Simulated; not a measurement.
# TbTe, r2SCAN: a self-consistent calculation at fixed positions

Program: an electronic-structure code (development build), plane waves with its own PAW datasets. The cell is strained, with displaced atoms. It was generated, and needn't be a real material.

## Input

Lengths are in Å, energies in eV and positions fractional. Keys for the starting density, mixing and convergence are left out.

```yaml
crystal:
  lattice:
    - [0.017375, 3.092409, 3.088309]
    - [3.111308, 0.026551, 3.079134]
    - [3.11104, 3.082967, 0.026818]
  atoms:
    - { symbol: Tb, position: [0.970265, 0.005374, 0.018011] }
    - { symbol: Te, position: [0.45316, 0.625508, 0.495889] }
kpoints:
  mp_grid: { grid: [5, 5, 5], shift: [0.5, 0.0, 0.0] }
magnetization:
  spin_polarized: false
scf:
  occupations: { method: fermi_dirac }
  lower_state_search: standard
hamiltonian:
  pseudopotentials: { kind: paw }
  xc: r2scan
basis:
  ecutwfc: 500
```

## Result

- Free energy: -16949.0855 eV per cell, -8474.5427 eV per atom (its zero depends on the PAW datasets)
- Energy extrapolated to zero smearing: -16948.9887 eV per cell
- Valence electrons: 35
- k-points at the start of the run: 63
- Spin: not polarised

Electrons near each atom are the smooth valence density's integral over a sphere (radii in Å: Tb 1.40, Te 1.40). The spheres may overlap, only waves up to 11 Å⁻¹ are summed, and the values aren't ionic charges.

| Atom | Electrons |
|---|---|
| Tb 1 | 16.94 |
| Te 2 | 14.39 |

Long-wave Fourier components of the smooth valence density, as the integral over the cell of the density times exp(-iG·r), in electrons:

| h k l | d, Å | Re | Im |
|---|---|---|---|
| 1 1 1 | 3.586 | 3.41 | 5.47 |
| 1 0 0 | 3.560 | 2.48 | -0.72 |
| 0 1 0 | 3.545 | 5.46 | 7.26 |
| 0 0 1 | 3.545 | 2.16 | -1.76 |
| 0 1 1 | 3.102 | 18.8 | -8.44 |
| 1 0 1 | 3.074 | 21.0 | 3.91 |
| 1 1 0 | 3.070 | 20.2 | -2.75 |
| 1 1 2 | 2.190 | 14.7 | -3.50 |
| 1 2 1 | 2.188 | 10.7 | -6.32 |
| 2 1 1 | 2.185 | 15.0 | 0.79 |
| 1 -1 0 | 2.178 | 11.5 | 7.77 |
| 1 0 -1 | 2.176 | 14.6 | 4.30 |
| 0 1 -1 | 2.160 | 13.0 | -4.12 |
| 1 2 2 | 1.875 | 5.29 | 4.32 |

This state isn't known to be the ground state. Spin polarisation was switched off, and a magnetic state may lie much lower.
